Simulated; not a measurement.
# Pd3Pb, a composed functional: a self-consistent calculation at fixed positions

Program: an electronic-structure code (development build), plane waves with its own PAW datasets. The cell is a known structure type with other elements put in, at an estimated volume. It was generated, and needn't be a real material.

## Input

Lengths are in Å, energies in eV and positions fractional. Keys for the starting density, mixing and convergence are left out.

```yaml
crystal:
  lattice:
    - [4.05204162, 0.0, 0.0]
    - [0.0, 4.05204162, 0.0]
    - [0.0, 0.0, 4.05204162]
  atoms:
    - { symbol: Pd, position: [0.0, 0.5, 0.5], spin: 0.7 }
    - { symbol: Pd, position: [0.5, 0.0, 0.5], spin: 0.7 }
    - { symbol: Pd, position: [0.5, 0.5, 0.0], spin: 0.7 }
    - { symbol: Pb, position: [0.0, 0.0, 0.0] }
  symmetry: { detect: false, time_reversal: true }
kpoints:
  mp_grid: { grid: [3, 3, 3], shift: [0, 0, 0] }
magnetization:
  spin_polarized: true
scf:
  occupations: { method: fermi_dirac }
hamiltonian:
  pseudopotentials: { kind: paw }
  xc: { preset: r2scan0, exx: 0.395 }
basis:
  ecutwfc: 500
```

## Result

The hybrid ran on the mesh above. Its free energy and density were then corrected to a 5×5×5 mesh, by adding the change that an r2SCAN run showed between the two meshes.

- Free energy: -32870.4969 eV per cell, -8217.6242 eV per atom (its zero depends on the PAW datasets)
- Valence electrons: 68
- k-points at the start of the run: 14
- Spin: collinear
- Total spin moment of the cell: about -0.1 μB

Electrons near each atom are the smooth valence density's integral over a sphere (radii in Å: Pd 1.40, Pb 1.40). The spheres may overlap, only waves up to 11 Å⁻¹ are summed, and the values aren't ionic charges. The spin moments are the program's own, from other spheres that don't overlap.

| Atom | Electrons | Spin moment, μB |
|---|---|---|
| Pd 1 | 17.43 | 0.00 |
| Pd 2 | 17.43 | 0.00 |
| Pd 3 | 17.43 | 0.00 |
| Pb 4 | 12.11 | -0.03 |

Long-wave Fourier components of the smooth valence density, as its integral over the cell times exp(-iG·r), in electrons:

| h k l | d, Å | Re | Im |
|---|---|---|---|
| 0 0 1 | 4.052 | -4.58 | 0.00 |
| 0 1 0 | 4.052 | -4.58 | 0.00 |
| 1 0 0 | 4.052 | -4.58 | 0.00 |
| 0 1 1 | 2.865 | -4.19 | 0.00 |
| 0 1 -1 | 2.865 | -4.16 | 0.00 |
| 1 0 1 | 2.865 | -4.19 | 0.00 |
| 1 0 -1 | 2.865 | -4.16 | 0.00 |
| 1 1 0 | 2.865 | -4.16 | 0.00 |
| 1 -1 0 | 2.865 | -4.19 | 0.00 |
| 1 1 1 | 2.339 | 33.1 | 0.00 |
| 1 1 -1 | 2.339 | 33.1 | 0.00 |
| 1 -1 1 | 2.339 | 33.1 | 0.00 |
| 1 -1 -1 | 2.339 | 33.1 | 0.00 |
| 0 0 2 | 2.026 | 27.2 | 0.00 |

This state isn't known to be the ground state.
